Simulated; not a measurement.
# F6CoSn, RPBE: a self-consistent calculation at fixed positions

Program: an electronic-structure code (development build), plane waves with its own PAW datasets. The cell is a slab in vacuum. It was generated, and needn't be a real material.

## Input

Lengths are in Å, energies in eV and positions fractional. Keys for the starting density, mixing and convergence are left out.

```yaml
crystal:
  lattice:
    - [5.280286, 0.0, 0.0]
    - [-2.931828, -4.320911, 0.0]
    - [0.0, 0.0, 14.938878]
  atoms:
    - { symbol: F, position: [0.182687, 0.233934, 0.187911] }
    - { symbol: F, position: [0.384816, 0.829588, 0.189522] }
    - { symbol: F, position: [0.785621, 0.607529, 0.185284] }
    - { symbol: F, position: [0.052828, 0.52286, 0.042437] }
    - { symbol: F, position: [0.867872, 0.949413, 0.040208] }
    - { symbol: F, position: [0.446909, 0.132378, 0.041792] }
    - { symbol: Co, position: [0.787855, 0.243158, 0.265762] }
    - { symbol: Sn, position: [0.127884, 0.884975, 0.108436] }
kpoints:
  mp_grid: { grid: [4, 4, 1], shift: [0.5, 0.0, 0.0] }
magnetization:
  spin_polarized: false
scf:
  occupations: { method: fermi_dirac }
  lower_state_search: "off"
hamiltonian:
  pseudopotentials: { kind: paw }
  xc: rpbe
basis:
  ecutwfc: 420
```

## Result

- Free energy: -16019.8744 eV per cell, -2002.4843 eV per atom (its zero depends on the PAW datasets)
- Energy extrapolated to zero smearing: -16019.5901 eV per cell
- Valence electrons: 73
- k-points at the start of the run: 8
- Spin: not polarised

Electrons near each atom are the smooth valence density's integral over a sphere (radii in Å: F 0.96, Co 1.39, Sn 1.40). The spheres may overlap, only waves up to 11 Å⁻¹ are summed, and the values aren't ionic charges.

| Atom | Electrons |
|---|---|
| F 1 | 6.67 |
| F 2 | 6.71 |
| F 3 | 6.72 |
| F 4 | 6.63 |
| F 5 | 6.69 |
| F 6 | 6.81 |
| Co 7 | 15.57 |
| Sn 8 | 13.58 |

Long-wave Fourier components of the smooth valence density, as the integral over the cell of the density times exp(-iG·r), in electrons:

| h k l | d, Å | Re | Im |
|---|---|---|---|
| 0 0 1 | 14.939 | 37.3 | -49.6 |
| 0 0 2 | 7.469 | -9.65 | -33.5 |
| 0 0 3 | 4.980 | -4.84 | -1.52 |
| 1 -1 0 | 4.639 | -13.8 | -9.47 |
| 1 -1 1 | 4.431 | -4.46 | 1.26 |
| 1 -1 -1 | 4.431 | 4.09 | -22.1 |
| 1 0 0 | 4.369 | 13.8 | 3.26 |
| 0 1 0 | 4.321 | 10.9 | -6.13 |
| 1 0 1 | 4.194 | 14.5 | -15.7 |
| 1 0 -1 | 4.194 | 3.19 | 0.36 |
| 0 1 1 | 4.151 | 1.54 | 0.83 |
| 0 1 -1 | 4.151 | 16.3 | 11.0 |
| 1 -1 2 | 3.941 | -3.40 | -9.47 |
| 1 -1 -2 | 3.941 | 20.8 | -2.67 |

This state isn't known to be the ground state. Spin polarisation was switched off, and a magnetic state may lie much lower.
